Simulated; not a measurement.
# H10Hf6, r2SCAN: a self-consistent calculation at fixed positions

Program: an electronic-structure code (development build), plane waves with its own PAW datasets. The cell is a known structure type with other elements put in, at an estimated volume, with no exact symmetry. It was generated, and needn't be a real material.

## Input

Lengths are in Å, energies in eV and positions fractional. Keys for the starting density, mixing and convergence are left out.

```yaml
crystal:
  lattice:
    - [4.98322126, -0.03379577, -0.05022975]
    - [-0.06498654, 9.75409535, 0.12658794]
    - [-0.0382574, 0.05013955, 3.82490367]
  atoms:
    - { symbol: H, position: [0.30451, 0.379998, 0.507976] }
    - { symbol: H, position: [0.698059, 0.614243, 0.500631] }
    - { symbol: H, position: [0.800226, 0.114243, 0.500909] }
    - { symbol: H, position: [0.190741, 0.883259, 0.508059] }
    - { symbol: Hf, position: [0.003126, 0.998692, 0.006093] }
    - { symbol: Hf, position: [0.506855, 0.497422, 0.002309] }
    - { symbol: Hf, position: [0.355834, 0.132152, 0.508094] }
    - { symbol: Hf, position: [0.643873, 0.873419, 0.492652] }
    - { symbol: Hf, position: [0.851536, 0.369288, 0.508384] }
    - { symbol: Hf, position: [0.148705, 0.62951, 0.506651] }
    - { symbol: H, position: [0.00158, 0.499978, 0.993715] }
    - { symbol: H, position: [0.49968, 0.999011, 0.99875] }
    - { symbol: H, position: [0.117516, 0.230807, 0.001194] }
    - { symbol: H, position: [0.882106, 0.773218, 0.010139] }
    - { symbol: H, position: [0.621273, 0.270233, 0.996515] }
    - { symbol: H, position: [0.383011, 0.728519, 0.007287] }
kpoints:
  mp_grid: { grid: [4, 2, 5], shift: [0.0, 0.0, 0.5] }
magnetization:
  spin_polarized: false
scf:
  occupations: { method: fermi_dirac }
  lower_state_search: "off"
hamiltonian:
  pseudopotentials: { kind: paw }
  xc: r2scan
basis:
  ecutwfc: 500
```

## Result

- Free energy: -94554.4496 eV per cell, -5909.6531 eV per atom (its zero depends on the PAW datasets)
- Energy extrapolated to zero smearing: -94554.3295 eV per cell
- Valence electrons: 166
- k-points at the start of the run: 22
- Spin: not polarised

Electrons near each atom are the smooth valence density's integral over a sphere (radii in Å: H 0.66, Hf 1.40). The spheres may overlap, only waves up to 11 Å⁻¹ are summed, and the values aren't ionic charges.

| Atom | Electrons |
|---|---|
| H 1 | 0.60 |
| H 2 | 0.60 |
| H 3 | 0.60 |
| H 4 | 0.60 |
| Hf 5 | 24.07 |
| Hf 6 | 24.05 |
| Hf 7 | 23.94 |
| Hf 8 | 23.94 |
| Hf 9 | 23.96 |
| Hf 10 | 23.92 |
| H 11 | 0.60 |
| H 12 | 0.60 |
| H 13 | 0.59 |
| H 14 | 0.59 |
| H 15 | 0.59 |
| H 16 | 0.59 |

Long-wave Fourier components of the smooth valence density, as its integral over the cell times exp(-iG·r), in electrons:

| h k l | d, Å | Re | Im |
|---|---|---|---|
| 0 1 0 | 9.751 | 0.19 | -0.94 |
| 1 0 0 | 4.982 | -0.97 | 0.51 |
| 0 2 0 | 4.875 | 37.5 | 1.20 |
| 1 -1 0 | 4.460 | 6.02 | -1.56 |
| 1 1 0 | 4.413 | 7.33 | -0.05 |
| 0 0 1 | 3.823 | -38.3 | 0.98 |
| 0 1 1 | 3.591 | 1.48 | -1.28 |
| 0 1 -1 | 3.529 | -1.74 | 2.13 |
| 1 -2 0 | 3.507 | 58.5 | 1.61 |
| 1 2 0 | 3.462 | -58.4 | 1.02 |
| 0 3 0 | 3.250 | 0.40 | 1.41 |
| 1 0 -1 | 3.063 | -0.45 | -0.07 |
| 0 2 1 | 3.047 | 39.0 | -0.15 |
| 1 0 1 | 3.005 | 2.06 | 0.95 |

This state isn't known to be the ground state.
